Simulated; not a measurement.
# Ru2F6, PBEsol with spin-orbit coupling: a self-consistent calculation at fixed positions

Program: an electronic-structure code (development build), plane waves with its own PAW datasets. The cell is strained, with displaced atoms. It was generated, and needn't be a real material.

## Input

Lengths are in Å, energies in eV and positions fractional. Keys for the starting density, mixing and convergence are left out.

```yaml
crystal:
  lattice:
    - [0.009643, -2.738071, 4.042024]
    - [2.272046, -1.639497, -4.074882]
    - [3.106496, 1.622984, 4.07634]
  atoms:
    - { symbol: Ru, position: [0.980376, 0.014018, 0.020371], spin: 2, spin_axis: [0.57785, 0.3019, 0.75825] }
    - { symbol: Ru, position: [0.494532, 0.502865, 0.493055], spin: 2, spin_axis: [0.57785, 0.3019, 0.75825] }
    - { symbol: F, position: [0.406177, 0.90323, 0.751485] }
    - { symbol: F, position: [0.077929, 0.242625, 0.770986] }
    - { symbol: F, position: [0.746014, 0.616368, 0.765155] }
    - { symbol: F, position: [0.603042, 0.107888, 0.244699] }
    - { symbol: F, position: [0.902339, 0.752021, 0.260482] }
    - { symbol: F, position: [0.248209, 0.4044, 0.254724] }
kpoints:
  mp_grid: { grid: [5, 5, 4], shift: [0.0, 0.5, 0.0] }
magnetization:
  noncollinear: true
  spin_orbit: true
scf:
  occupations: { method: fermi_dirac }
hamiltonian:
  pseudopotentials: { kind: paw_fr }
  xc: pbesol
basis:
  ecutwfc: 420
```

## Result

- Free energy: -16433.9480 eV per cell, -2054.2435 eV per atom (its zero depends on the PAW datasets)
- Energy extrapolated to zero smearing: -16433.8653 eV per cell
- Valence electrons: 74
- k-points at the start of the run: 100
- Spin: spinor wavefunctions
- Total spin moment of the cell: about (1.3, 0.8, 0.6) μB

Electrons near each atom are the smooth valence density's integral over a sphere (radii in Å: Ru 1.40, F 0.96). The spheres may overlap, only waves up to 11 Å⁻¹ are summed, and the values aren't ionic charges. The spin moments are the program's own, under a smooth weight round each atom that overlaps its neighbours', so an atom can show some of a neighbour's spin and they needn't add up to the total.

| Atom | Electrons | Spin moment (x, y, z), μB |
|---|---|---|
| Ru 1 | 15.84 | 0.49, 0.31, 0.23 |
| Ru 2 | 15.61 | 0.45, 0.28, 0.21 |
| F 3 | 6.71 | 0.08, 0.05, 0.04 |
| F 4 | 6.73 | 0.09, 0.06, 0.04 |
| F 5 | 6.72 | 0.09, 0.06, 0.04 |
| F 6 | 6.80 | 0.12, 0.08, 0.06 |
| F 7 | 6.73 | 0.08, 0.05, 0.04 |
| F 8 | 6.77 | 0.11, 0.07, 0.05 |

Long-wave Fourier components of the smooth valence density, as its integral over the cell times exp(-iG·r), in electrons:

| h k l | d, Å | Re | Im |
|---|---|---|---|
| 0 0 1 | 4.554 | 0.99 | -2.11 |
| 0 1 0 | 4.097 | 0.49 | -0.51 |
| 1 -1 1 | 4.063 | -0.74 | 0.57 |
| 1 0 0 | 4.045 | 0.27 | 1.96 |
| 0 1 -1 | 3.637 | 24.3 | -1.97 |
| 1 0 1 | 3.611 | 23.1 | 0.95 |
| 1 -1 0 | 3.599 | 23.4 | 3.67 |
| 0 1 1 | 2.673 | 14.6 | -1.47 |
| 1 -1 2 | 2.669 | 15.3 | 2.28 |
| 1 0 -1 | 2.654 | 15.8 | 2.30 |
| 1 -2 1 | 2.472 | 1.20 | 2.10 |
| 1 1 0 | 2.468 | 2.15 | 0.48 |
| 2 -1 1 | 2.441 | 0.65 | 2.40 |
| 0 1 -2 | 2.306 | -0.46 | 2.68 |

This state isn't known to be the ground state.
